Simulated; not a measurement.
# MgPt6As4, r2SCAN: a self-consistent calculation at fixed positions

Program: an electronic-structure code (development build), plane waves with its own PAW datasets. The cell is a known structure type with other elements put in, then strained and with its atoms displaced. It was generated, and needn't be a real material.

## Input

Lengths are in Å, energies in eV and positions fractional. Keys for the starting density, mixing and convergence are left out.

```yaml
crystal:
  lattice:
    - [3.762289, 6.526979, 0.04842]
    - [-3.719781, 6.502437, 0.016494]
    - [0.01586, 0.018618, 3.702122]
  atoms:
    - { symbol: Mg, position: [0.983754, 0.004344, 0.956813] }
    - { symbol: Pt, position: [0.535202, 0.936112, 0.977293] }
    - { symbol: Pt, position: [0.917717, 0.532591, 0.998426] }
    - { symbol: Pt, position: [0.562277, 0.52131, 0.989971] }
    - { symbol: Pt, position: [0.231655, 0.585864, 0.467663] }
    - { symbol: Pt, position: [0.613421, 0.216708, 0.535393] }
    - { symbol: Pt, position: [0.216278, 0.192255, 0.478281] }
    - { symbol: As, position: [0.358803, 0.301725, 0.988003] }
    - { symbol: As, position: [0.786363, 0.385789, 0.5457] }
    - { symbol: As, position: [0.355487, 0.802501, 0.505993] }
    - { symbol: As, position: [0.782108, 0.796485, 0.532232] }
kpoints:
  mp_grid: { grid: [3, 3, 5], shift: [0.0, 0.5, 0.0] }
magnetization:
  spin_polarized: false
scf:
  occupations: { method: fermi_dirac, width: 0.0523 }
  lower_state_search: "off"
hamiltonian:
  pseudopotentials: { kind: paw }
  xc: r2scan
basis:
  ecutwfc: 500
```

## Result

- Free energy: -96604.4331 eV per cell, -8782.2212 eV per atom (its zero depends on the PAW datasets)
- Energy extrapolated to zero smearing: -96604.4021 eV per cell
- Valence electrons: 178
- k-points at the start of the run: 23
- Spin: not polarised

Electrons near each atom are the smooth valence density's integral over a sphere (radii in Å: Mg 1.40, Pt 1.40, As 1.40). The spheres may overlap, only waves up to 11 Å⁻¹ are summed, and the values aren't ionic charges.

| Atom | Electrons |
|---|---|
| Mg 1 | 8.69 |
| Pt 2 | 17.31 |
| Pt 3 | 17.15 |
| Pt 4 | 17.43 |
| Pt 5 | 17.20 |
| Pt 6 | 17.41 |
| Pt 7 | 17.13 |
| As 8 | 14.77 |
| As 9 | 14.98 |
| As 10 | 14.51 |
| As 11 | 14.45 |

Long-wave Fourier components of the smooth valence density, as its integral over the cell times exp(-iG·r), in electrons:

| h k l | d, Å | Re | Im |
|---|---|---|---|
| 1 1 0 | 6.514 | -12.7 | -0.65 |
| 1 0 0 | 6.506 | -25.6 | 2.64 |
| 0 1 0 | 6.470 | -18.8 | -6.93 |
| 2 1 0 | 3.767 | -1.50 | -3.94 |
| 1 2 0 | 3.745 | -5.82 | 0.58 |
| 1 -1 0 | 3.741 | -3.59 | -8.67 |
| 0 0 1 | 3.702 | -14.1 | 10.1 |
| 2 2 0 | 3.257 | 15.3 | -5.34 |
| 2 0 0 | 3.253 | -12.4 | 8.51 |
| 0 2 0 | 3.235 | -0.71 | 6.44 |
| 1 0 1 | 3.235 | -15.2 | 6.41 |
| 1 1 1 | 3.232 | -12.1 | -1.47 |
| 0 1 -1 | 3.216 | -6.00 | -1.76 |
| 0 1 1 | 3.210 | -2.32 | 3.94 |

This state isn't known to be the ground state.
